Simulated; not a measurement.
# Ga4Os4La2, PBE: a self-consistent calculation at fixed positions

Program: an electronic-structure code (development build), plane waves with its own PAW datasets. The cell is a known structure type with other elements put in, at an estimated volume. It was generated, and needn't be a real material.

## Input

Lengths are in Å, energies in eV and positions fractional. Keys for the starting density, mixing and convergence are left out.

```yaml
crystal:
  lattice:
    - [0.0, 4.218783, 0.0]
    - [4.311031, 0.0, 0.0]
    - [2.155515, 2.109392, -10.705829]
  atoms:
    - { symbol: Ga, position: [0.606, 0.356, 0.288] }
    - { symbol: Ga, position: [0.394, 0.644, 0.712] }
    - { symbol: Os, position: [0.9629, 0.7129, 0.5742] }
    - { symbol: Os, position: [0.0371, 0.2871, 0.4258] }
    - { symbol: Os, position: [0.4619, 0.2119, 0.5762] }
    - { symbol: Os, position: [0.5381, 0.7881, 0.4238] }
    - { symbol: La, position: [0.165, 0.915, 0.17] }
    - { symbol: La, position: [0.835, 0.085, 0.83] }
    - { symbol: Ga, position: [0.716, 0.466, 0.068] }
    - { symbol: Ga, position: [0.284, 0.534, 0.932] }
kpoints:
  mp_grid: { grid: [4, 4, 2], shift: [0.0, 0.5, 0.0] }
magnetization:
  spin_polarized: false
scf:
  occupations: { method: methfessel_paxton, width: 0.0526 }
  lower_state_search: "off"
hamiltonian:
  pseudopotentials: { kind: paw }
  xc: pbe
basis:
  ecutwfc: 420
```

## Result

- Free energy: -73173.2988 eV per cell, -7317.3299 eV per atom (its zero depends on the PAW datasets)
- Energy extrapolated to zero smearing: -73173.2981 eV per cell
- Valence electrons: 138
- k-points at the start of the run: 16
- Spin: not polarised

Electrons near each atom are the smooth valence density's integral over a sphere (radii in Å: Ga 1.40, Os 1.40, La 1.40). The spheres may overlap, only waves up to 11 Å⁻¹ are summed, and the values aren't ionic charges.

| Atom | Electrons |
|---|---|
| Ga 1 | 12.54 |
| Ga 2 | 12.54 |
| Os 3 | 14.83 |
| Os 4 | 14.83 |
| Os 5 | 14.85 |
| Os 6 | 14.85 |
| La 7 | 8.21 |
| La 8 | 8.21 |
| Ga 9 | 12.30 |
| Ga 10 | 12.30 |

Long-wave Fourier components of the smooth valence density, as its integral over the cell times exp(-iG·r), in electrons:

| h k l | d, Å | Re | Im |
|---|---|---|---|
| 0 0 1 | 10.706 | -27.7 | 0.00 |
| 0 0 2 | 5.353 | 17.4 | 0.00 |
| 0 1 0 | 4.226 | -22.8 | 0.00 |
| 0 1 1 | 4.226 | -22.8 | 0.00 |
| 1 0 0 | 4.139 | -14.7 | 0.00 |
| 1 0 1 | 4.139 | 14.7 | 0.00 |
| 0 1 2 | 3.690 | 1.47 | 0.00 |
| 0 1 -1 | 3.690 | 1.47 | 0.00 |
| 1 0 2 | 3.632 | 10.0 | 0.00 |
| 1 0 -1 | 3.632 | -9.99 | 0.00 |
| 0 0 3 | 3.569 | 2.13 | 0.00 |
| 0 1 3 | 3.038 | -12.3 | 0.00 |
| 0 1 -2 | 3.038 | -12.4 | 0.00 |
| 1 0 3 | 3.005 | -5.97 | 0.00 |

This state isn't known to be the ground state.
